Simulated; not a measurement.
# NbGa3, r2SCAN with spin-orbit coupling: a self-consistent calculation at fixed positions

Program: an electronic-structure code (development build), plane waves with its own PAW datasets. The cell is a known structure type with other elements put in, at an estimated volume. It was generated, and needn't be a real material.

## Input

Lengths are in Å, energies in eV and positions fractional. Keys for the starting density, mixing and convergence are left out.

```yaml
crystal:
  lattice:
    - [0.0, 3.787316, 0.0]
    - [3.787316, 0.0, 0.0]
    - [1.893658, 1.893658, -4.342044]
  atoms:
    - { symbol: Nb, position: [0.0, 0.0, 0.0] }
    - { symbol: Ga, position: [0.75, 0.25, 0.5] }
    - { symbol: Ga, position: [0.25, 0.75, 0.5] }
    - { symbol: Ga, position: [0.5, 0.5, 0.0] }
kpoints:
  mp_grid: { grid: [5, 5, 4], shift: [0.5, 0.5, 0.5] }
magnetization:
  noncollinear: true
  spin_orbit: true
scf:
  occupations: { method: cold, width: 0.0377 }
hamiltonian:
  pseudopotentials: { kind: paw_fr }
  xc: r2scan
basis:
  ecutwfc: 500
```

## Result

- Free energy: -15923.0480 eV per cell, -3980.7620 eV per atom (its zero depends on the PAW datasets)
- Energy extrapolated to zero smearing: -15923.0480 eV per cell
- Valence electrons: 52
- k-points at the start of the run: 30
- Spin: spinor wavefunctions, with every site's spin moment under 0.01 μB

Electrons near each atom are the smooth valence density's integral over a sphere (radii in Å: Nb 1.40, Ga 1.40). The spheres may overlap, only waves up to 11 Å⁻¹ are summed, and the values aren't ionic charges.

| Atom | Electrons |
|---|---|
| Nb 1 | 11.42 |
| Ga 2 | 12.24 |
| Ga 3 | 12.24 |
| Ga 4 | 12.27 |

Long-wave Fourier components of the smooth valence density, as its integral over the cell times exp(-iG·r), in electrons:

| h k l | d, Å | Re | Im |
|---|---|---|---|
| 0 0 1 | 4.342 | -1.40 | 0.00 |
| 0 1 0 | 3.471 | -1.88 | 0.00 |
| 0 1 1 | 3.471 | -1.88 | 0.00 |
| 1 0 0 | 3.471 | -1.88 | 0.00 |
| 1 0 1 | 3.471 | -1.88 | 0.00 |
| 1 1 1 | 2.678 | -2.61 | 0.00 |
| 1 -1 0 | 2.678 | -2.63 | 0.00 |
| 0 1 2 | 2.300 | -3.10 | 0.00 |
| 0 1 -1 | 2.300 | -3.10 | 0.00 |
| 1 0 2 | 2.300 | -3.10 | 0.00 |
| 1 0 -1 | 2.300 | -3.10 | 0.00 |
| 1 1 0 | 2.279 | 27.5 | 0.00 |
| 1 1 2 | 2.279 | 27.5 | 0.00 |
| 1 -1 1 | 2.279 | 27.5 | 0.00 |

This state isn't known to be the ground state.
